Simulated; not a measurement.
# YAu, PBE: a self-consistent calculation at fixed positions

Program: an electronic-structure code (development build), plane waves with its own PAW datasets. The cell is a known structure type with other elements put in, at an estimated volume. It was generated, and needn't be a real material.

## Input

Lengths are in Å, energies in eV and positions fractional. Keys for the starting density, mixing and convergence are left out.

```yaml
crystal:
  lattice:
    - [3.589061, 0.0, 0.0]
    - [0.0, 3.589061, 0.0]
    - [0.0, 0.0, 3.589061]
  atoms:
    - { symbol: "Y", position: [0.5, 0.5, 0.5] }
    - { symbol: Au, position: [0.0, 0.0, 0.0] }
kpoints:
  mp_grid: { grid: [5, 5, 5], shift: [0.0, 0.0, 0.0] }
magnetization:
  spin_polarized: false
scf:
  occupations: { method: cold, width: 0.0239 }
  lower_state_search: "off"
hamiltonian:
  pseudopotentials: { kind: paw }
  xc: pbe
basis:
  ecutwfc: 420
```

## Result

- Free energy: -16999.7869 eV per cell, -8499.8935 eV per atom (its zero depends on the PAW datasets)
- Energy extrapolated to zero smearing: -16999.7871 eV per cell
- Valence electrons: 30
- k-points at the start of the run: 10
- Spin: not polarised

Electrons near each atom are the smooth valence density's integral over a sphere (radii in Å: Y 1.40, Au 1.40). The spheres may overlap, only waves up to 11 Å⁻¹ are summed, and the values aren't ionic charges.

| Atom | Electrons |
|---|---|
| Y 1 | 8.84 |
| Au 2 | 17.88 |

Long-wave Fourier components of the smooth valence density, as its integral over the cell times exp(-iG·r), in electrons:

| h k l | d, Å | Re | Im |
|---|---|---|---|
| 0 0 1 | 3.589 | 7.21 | 0.00 |
| 0 1 0 | 3.589 | 7.21 | 0.00 |
| 1 0 0 | 3.589 | 7.21 | 0.00 |
| 0 1 1 | 2.538 | 14.0 | 0.00 |
| 0 1 -1 | 2.538 | 14.0 | 0.00 |
| 1 0 1 | 2.538 | 14.0 | 0.00 |
| 1 0 -1 | 2.538 | 14.0 | 0.00 |
| 1 1 0 | 2.538 | 14.0 | 0.00 |
| 1 -1 0 | 2.538 | 14.0 | 0.00 |
| 1 1 1 | 2.072 | 4.24 | 0.00 |
| 1 1 -1 | 2.072 | 4.24 | 0.00 |
| 1 -1 1 | 2.072 | 4.24 | 0.00 |
| 1 -1 -1 | 2.072 | 4.24 | 0.00 |
| 0 0 2 | 1.794 | 7.91 | 0.00 |

This state isn't known to be the ground state.
